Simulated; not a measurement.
# S2Cl8F4, r2SCAN: a self-consistent calculation at fixed positions

Program: an electronic-structure code (development build), plane waves with its own PAW datasets. The cell is a known structure type with other elements put in, then strained and with its atoms displaced. It was generated, and needn't be a real material.

## Input

Lengths are in Å, energies in eV and positions fractional. Keys for the starting density, mixing and convergence are left out.

```yaml
crystal:
  lattice:
    - [-0.049054, 5.736567, -0.00254]
    - [6.898825, -2.926579, -0.056505]
    - [0.943162, -0.004788, -6.292233]
  atoms:
    - { symbol: S, position: [0.88541, 0.972614, 0.806585] }
    - { symbol: S, position: [0.069691, 0.009971, 0.24285] }
    - { symbol: Cl, position: [0.318242, 0.817646, 0.92606] }
    - { symbol: Cl, position: [0.446051, 0.174219, 0.583533] }
    - { symbol: Cl, position: [0.706622, 0.168198, 0.04684] }
    - { symbol: Cl, position: [0.482514, 0.806239, 0.425994] }
    - { symbol: Cl, position: [0.113898, 0.396301, 0.72245] }
    - { symbol: Cl, position: [0.671331, 0.514119, 0.83821] }
    - { symbol: Cl, position: [0.857243, 0.543511, 0.356923] }
    - { symbol: Cl, position: [0.252895, 0.420157, 0.225957] }
    - { symbol: F, position: [0.364793, 0.253467, 0.896303] }
    - { symbol: F, position: [0.098893, 0.790143, 0.594708] }
    - { symbol: F, position: [0.643632, 0.787376, 0.128976] }
    - { symbol: F, position: [0.94392, 0.244065, 0.448705] }
kpoints:
  mp_grid: { grid: [4, 3, 3], shift: [0.5, 0.5, 0.5] }
magnetization:
  spin_polarized: false
scf:
  occupations: { method: fermi_dirac }
  lower_state_search: "off"
hamiltonian:
  pseudopotentials: { kind: paw }
  xc: r2scan
basis:
  ecutwfc: 500
```

## Result

- Free energy: -13696.3199 eV per cell, -978.3086 eV per atom (its zero depends on the PAW datasets)
- Energy extrapolated to zero smearing: -13696.0123 eV per cell
- Valence electrons: 96
- k-points at the start of the run: 18
- Spin: not polarised

Electrons near each atom are the smooth valence density's integral over a sphere (radii in Å: S 1.32, Cl 1.28, F 0.96). The spheres may overlap, only waves up to 11 Å⁻¹ are summed, and the values aren't ionic charges.

| Atom | Electrons |
|---|---|
| S 1 | 4.59 |
| S 2 | 4.56 |
| Cl 3 | 5.90 |
| Cl 4 | 5.92 |
| Cl 5 | 5.94 |
| Cl 6 | 5.89 |
| Cl 7 | 5.90 |
| Cl 8 | 5.91 |
| Cl 9 | 5.89 |
| Cl 10 | 5.88 |
| F 11 | 6.57 |
| F 12 | 6.52 |
| F 13 | 6.54 |
| F 14 | 6.54 |

Long-wave Fourier components of the smooth valence density, as its integral over the cell times exp(-iG·r), in electrons:

| h k l | d, Å | Re | Im |
|---|---|---|---|
| 0 1 0 | 6.789 | 1.44 | -3.66 |
| 0 0 1 | 6.284 | -0.31 | 2.13 |
| 1 -1 0 | 5.316 | 0.69 | 2.94 |
| 1 0 0 | 5.252 | 0.71 | -2.35 |
| 0 1 1 | 5.020 | 6.57 | -0.62 |
| 0 1 -1 | 4.289 | -2.28 | -0.44 |
| 1 -1 -1 | 4.185 | -3.82 | 2.69 |
| 1 0 1 | 4.158 | -5.91 | 2.66 |
| 1 -1 1 | 3.943 | 19.3 | 1.03 |
| 1 0 -1 | 3.913 | -19.2 | 3.90 |
| 1 -2 0 | 3.583 | -2.49 | 4.26 |
| 1 1 0 | 3.524 | -4.46 | -2.96 |
| 0 2 0 | 3.394 | -15.2 | 8.83 |
| 1 -2 -1 | 3.292 | 11.4 | 5.83 |

This state isn't known to be the ground state.
